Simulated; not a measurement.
# Si4Cu4Pr4, PBE: a self-consistent calculation at fixed positions

Program: an electronic-structure code (development build), plane waves with its own PAW datasets. The cell is a slab in vacuum. It was generated, and needn't be a real material.

## Input

Lengths are in Å, energies in eV and positions fractional. Keys for the starting density, mixing and convergence are left out.

```yaml
crystal:
  lattice:
    - [4.351705, 0.0, 0.0]
    - [2.290441, 8.681573, 0.0]
    - [0.0, 0.0, 22.61363148]
  atoms:
    - { symbol: Si, position: [0.33446, 0.627668, 0.47518972] }
    - { symbol: Si, position: [0.903186, 0.433927, 0.62412052] }
    - { symbol: Si, position: [0.059378, 0.132984, 0.4483134] }
    - { symbol: Si, position: [0.664947, 0.939853, 0.58672377] }
    - { symbol: Cu, position: [0.530801, 0.180794, 0.40099448] }
    - { symbol: Cu, position: [0.078747, 0.026461, 0.54102515] }
    - { symbol: Cu, position: [0.279665, 0.723041, 0.37587948] }
    - { symbol: Cu, position: [0.821457, 0.554666, 0.52234597] }
    - { symbol: Pr, position: [0.719091, 0.845884, 0.45956056] }
    - { symbol: Pr, position: [0.258802, 0.673647, 0.60156267] }
    - { symbol: Pr, position: [0.915169, 0.416557, 0.38643621] }
    - { symbol: Pr, position: [0.512566, 0.259732, 0.53396592] }
kpoints:
  mp_grid: { grid: [4, 2, 1], shift: [0.0, 0.5, 0.0] }
magnetization:
  spin_polarized: false
scf:
  occupations: { method: fermi_dirac }
  lower_state_search: "off"
hamiltonian:
  pseudopotentials: { kind: paw }
  xc: pbe
efield:
  axis: 3
  dipole_correction: true
basis:
  ecutwfc: 420
```

## Result

- Free energy: -56778.9617 eV per cell, -4731.5801 eV per atom (its zero depends on the PAW datasets)
- Energy extrapolated to zero smearing: -56778.0065 eV per cell
- Valence electrons: 144
- k-points at the start of the run: 4
- Spin: not polarised

Electrons near each atom are the smooth valence density's integral over a sphere (radii in Å: Si 1.40, Cu 1.40, Pr 1.40). The spheres may overlap, only waves up to 11 Å⁻¹ are summed, and the values aren't ionic charges.

| Atom | Electrons |
|---|---|
| Si 1 | 3.43 |
| Si 2 | 3.00 |
| Si 3 | 3.41 |
| Si 4 | 3.18 |
| Cu 5 | 18.48 |
| Cu 6 | 18.66 |
| Cu 7 | 18.27 |
| Cu 8 | 18.65 |
| Pr 9 | 10.44 |
| Pr 10 | 10.40 |
| Pr 11 | 10.38 |
| Pr 12 | 10.37 |

Long-wave Fourier components of the smooth valence density, as the integral over the cell of the density times exp(-iG·r), in electrons:

| h k l | d, Å | Re | Im |
|---|---|---|---|
| 0 0 1 | 22.614 | -124 | -15.1 |
| 0 0 2 | 11.307 | 75.3 | 19.5 |
| 0 1 0 | 8.682 | -3.90 | 6.79 |
| 0 1 1 | 8.105 | -0.70 | -4.00 |
| 0 1 -1 | 8.105 | 3.24 | -4.76 |
| 0 0 3 | 7.538 | -21.3 | -8.79 |
| 0 1 2 | 6.886 | 8.36 | -1.10 |
| 0 1 -2 | 6.886 | 0.23 | -0.79 |
| 0 1 3 | 5.692 | -13.1 | 4.06 |
| 0 1 -3 | 5.692 | -2.39 | 5.65 |
| 0 0 4 | 5.653 | -14.9 | -12.9 |
| 0 1 4 | 4.737 | 9.58 | -1.92 |
| 0 1 -4 | 4.737 | 1.34 | -5.69 |
| 0 0 5 | 4.523 | 23.6 | 35.6 |

This state isn't known to be the ground state. Spin polarisation was switched off, and a magnetic state may lie much lower.
